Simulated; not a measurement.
# Hg2Ir2Mn2, PBE: a self-consistent calculation at fixed positions

Program: an electronic-structure code (development build), plane waves with its own PAW datasets. The cell is a known structure type with other elements put in, then strained and with its atoms displaced. It was generated, and needn't be a real material.

## Input

Lengths are in Å, energies in eV and positions fractional. Keys for the starting density, mixing and convergence are left out.

```yaml
crystal:
  lattice:
    - [3.999371, 0.019896, -0.031779]
    - [0.019896, 3.93806, 0.034216]
    - [-0.056833, 0.061192, 7.189492]
  atoms:
    - { symbol: Hg, position: [0.986028, 0.489052, 0.15742] }
    - { symbol: Hg, position: [0.501956, 0.998214, 0.816774] }
    - { symbol: Ir, position: [0.983274, 0.531849, 0.645976] }
    - { symbol: Ir, position: [0.476131, 0.997895, 0.349397] }
    - { symbol: Mn, position: [0.006923, 0.994487, 0.011285] }
    - { symbol: Mn, position: [0.476861, 0.487883, 0.003549] }
kpoints:
  mp_grid: { grid: [5, 5, 3], shift: [0.0, 0.0, 0.5] }
magnetization:
  spin_polarized: false
scf:
  occupations: { method: fermi_dirac }
  lower_state_search: "off"
hamiltonian:
  pseudopotentials: { kind: paw }
  xc: pbe
basis:
  ecutwfc: 420
```

## Result

- Free energy: -59282.4698 eV per cell, -9880.4116 eV per atom (its zero depends on the PAW datasets)
- Energy extrapolated to zero smearing: -59282.2090 eV per cell
- Valence electrons: 104
- k-points at the start of the run: 38
- Spin: not polarised

Electrons near each atom are the smooth valence density's integral over a sphere (radii in Å: Hg 1.40, Ir 1.40, Mn 1.40). The spheres may overlap, only waves up to 11 Å⁻¹ are summed, and the values aren't ionic charges.

| Atom | Electrons |
|---|---|
| Hg 1 | 19.26 |
| Hg 2 | 18.96 |
| Ir 3 | 15.38 |
| Ir 4 | 15.37 |
| Mn 5 | 15.21 |
| Mn 6 | 15.15 |

Long-wave Fourier components of the smooth valence density, as its integral over the cell times exp(-iG·r), in electrons:

| h k l | d, Å | Re | Im |
|---|---|---|---|
| 0 0 1 | 7.188 | 26.9 | -0.14 |
| 1 0 0 | 3.999 | 0.12 | -1.33 |
| 0 1 0 | 3.938 | 0.32 | 1.26 |
| 0 0 2 | 3.594 | 1.04 | -4.80 |
| 1 0 -1 | 3.518 | 3.27 | 5.68 |
| 0 1 1 | 3.479 | -4.41 | 3.34 |
| 1 0 1 | 3.471 | 0.18 | -7.93 |
| 0 1 -1 | 3.428 | 0.77 | -8.07 |
| 1 1 0 | 2.820 | -22.0 | -0.33 |
| 1 -1 0 | 2.791 | -21.3 | -4.06 |
| 1 0 -2 | 2.695 | 0.75 | 34.2 |
| 0 1 2 | 2.678 | -2.87 | 33.6 |
| 1 0 2 | 2.652 | 6.30 | -37.9 |
| 0 1 -2 | 2.632 | -4.39 | -34.3 |

This state isn't known to be the ground state.
